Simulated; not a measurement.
# Sb4S6, a composed functional: a self-consistent calculation at fixed positions

Program: an electronic-structure code (development build), plane waves with its own PAW datasets. The cell is a known structure type with other elements put in, at an estimated volume. It was generated, and needn't be a real material.

## Input

Lengths are in Å, energies in eV and positions fractional. Keys for the starting density, mixing and convergence are left out.

```yaml
crystal:
  lattice:
    - [0.0, 3.75326, 0.0]
    - [6.726686, -1.87663, 0.0]
    - [0.81648, 0.0, -9.332405]
  atoms:
    - { symbol: Sb, position: [0.205, 0.41, 0.855] }
    - { symbol: Sb, position: [0.795, 0.59, 0.145] }
    - { symbol: Sb, position: [0.615, 0.23, 0.555] }
    - { symbol: Sb, position: [0.385, 0.77, 0.445] }
    - { symbol: S, position: [0.032, 0.064, 0.718] }
    - { symbol: S, position: [0.968, 0.936, 0.282] }
    - { symbol: S, position: [0.78, 0.56, 0.663] }
    - { symbol: S, position: [0.22, 0.44, 0.337] }
    - { symbol: S, position: [0.375, 0.75, 0.966] }
    - { symbol: S, position: [0.625, 0.25, 0.034] }
kpoints:
  mp_grid: { grid: [5, 3, 2], shift: [0.0, 0.0, 0.5] }
magnetization:
  spin_polarized: false
scf:
  occupations: { method: fermi_dirac, width: 0.034 }
  lower_state_search: "off"
hamiltonian:
  pseudopotentials: { kind: paw }
  xc: { exchange: { b88: 0.73, rpw86: 0.27 }, correlation: pbe }
basis:
  ecutwfc: 420
```

## Result

- Free energy: -31504.5802 eV per cell, -3150.4580 eV per atom (its zero depends on the PAW datasets)
- Energy extrapolated to zero smearing: -31504.5802 eV per cell
- Valence electrons: 96
- k-points at the start of the run: 15
- Spin: not polarised

Electrons near each atom are the smooth valence density's integral over a sphere (radii in Å: Sb 1.40, S 1.32). The spheres may overlap, only waves up to 11 Å⁻¹ are summed, and the values aren't ionic charges.

| Atom | Electrons |
|---|---|
| Sb 1 | 13.00 |
| Sb 2 | 13.00 |
| Sb 3 | 12.98 |
| Sb 4 | 12.98 |
| S 5 | 5.24 |
| S 6 | 5.24 |
| S 7 | 5.32 |
| S 8 | 5.32 |
| S 9 | 5.25 |
| S 10 | 5.25 |

Long-wave Fourier components of the smooth valence density, as its integral over the cell times exp(-iG·r), in electrons:

| h k l | d, Å | Re | Im |
|---|---|---|---|
| 0 0 1 | 9.332 | -6.24 | 0.00 |
| 0 1 0 | 6.701 | -18.8 | 0.00 |
| 0 1 1 | 5.683 | 4.55 | 0.00 |
| 0 1 -1 | 5.231 | -29.7 | 0.00 |
| 0 0 2 | 4.666 | 8.09 | 0.00 |
| 0 1 2 | 3.996 | -0.74 | 0.00 |
| 0 1 -2 | 3.682 | 7.33 | 0.00 |
| 1 0 0 | 3.614 | -6.33 | 0.00 |
| 1 -1 0 | 3.614 | -6.33 | 0.00 |
| 1 0 1 | 3.397 | 18.0 | 0.00 |
| 1 -1 -1 | 3.397 | 18.0 | 0.00 |
| 0 2 0 | 3.350 | -7.77 | 0.00 |
| 1 0 -1 | 3.344 | 3.41 | 0.00 |
| 1 -1 1 | 3.344 | 3.41 | 0.00 |

This state isn't known to be the ground state.
